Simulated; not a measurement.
# BaIr3, PBE with spin-orbit coupling: a self-consistent calculation at fixed positions

Program: an electronic-structure code (development build), plane waves with its own PAW datasets. The cell is a known structure type with other elements put in, then strained and with its atoms displaced. It was generated, and needn't be a real material.

## Input

Lengths are in Å, energies in eV and positions fractional. Keys for the starting density, mixing and convergence are left out.

```yaml
crystal:
  lattice:
    - [4.142644, -0.01186, -0.03179]
    - [-0.01186, 4.286196, -0.029728]
    - [-0.03179, -0.029728, 4.395607]
  atoms:
    - { symbol: Ba, position: [0.996773, 0.989644, 0.982142] }
    - { symbol: Ir, position: [0.001135, 0.554154, 0.489089] }
    - { symbol: Ir, position: [0.444252, 0.99318, 0.530749] }
    - { symbol: Ir, position: [0.485614, 0.448427, 0.985127] }
kpoints:
  mp_grid: { grid: [4, 4, 4], shift: [0.5, 0.0, 0.5] }
magnetization:
  noncollinear: true
  spin_orbit: true
scf:
  occupations: { method: fermi_dirac }
hamiltonian:
  pseudopotentials: { kind: paw_fr }
  xc: pbe
basis:
  ecutwfc: 420
```

## Result

- Free energy: -41852.0781 eV per cell, -10463.0195 eV per atom (its zero depends on the PAW datasets)
- Energy extrapolated to zero smearing: -41851.9970 eV per cell
- Valence electrons: 61
- k-points at the start of the run: 32
- Spin: spinor wavefunctions, with every site's spin moment under 0.01 μB

Electrons near each atom are the smooth valence density's integral over a sphere (radii in Å: Ba 1.40, Ir 1.40). The spheres may overlap, only waves up to 11 Å⁻¹ are summed, and the values aren't ionic charges.

| Atom | Electrons |
|---|---|
| Ba 1 | 7.79 |
| Ir 2 | 15.76 |
| Ir 3 | 15.82 |
| Ir 4 | 15.76 |

Long-wave Fourier components of the smooth valence density, as its integral over the cell times exp(-iG·r), in electrons:

| h k l | d, Å | Re | Im |
|---|---|---|---|
| 0 0 1 | 4.395 | -6.94 | 3.51 |
| 0 1 0 | 4.286 | -5.74 | 1.13 |
| 1 0 0 | 4.142 | -6.27 | -5.48 |
| 0 1 -1 | 3.090 | -6.87 | -8.98 |
| 0 1 1 | 3.047 | -6.01 | -4.69 |
| 1 0 -1 | 3.037 | -7.96 | 5.70 |
| 1 0 1 | 2.992 | -6.44 | -0.41 |
| 1 -1 0 | 2.987 | -5.72 | -8.68 |
| 1 1 0 | 2.970 | -5.97 | 3.85 |
| 1 1 -1 | 2.484 | 23.6 | 3.67 |
| 1 -1 -1 | 2.472 | 24.2 | 3.01 |
| 1 -1 1 | 2.469 | 25.1 | 3.03 |
| 1 1 1 | 2.438 | 23.9 | 3.59 |
| 0 0 2 | 2.197 | 20.7 | -0.01 |

This state isn't known to be the ground state.
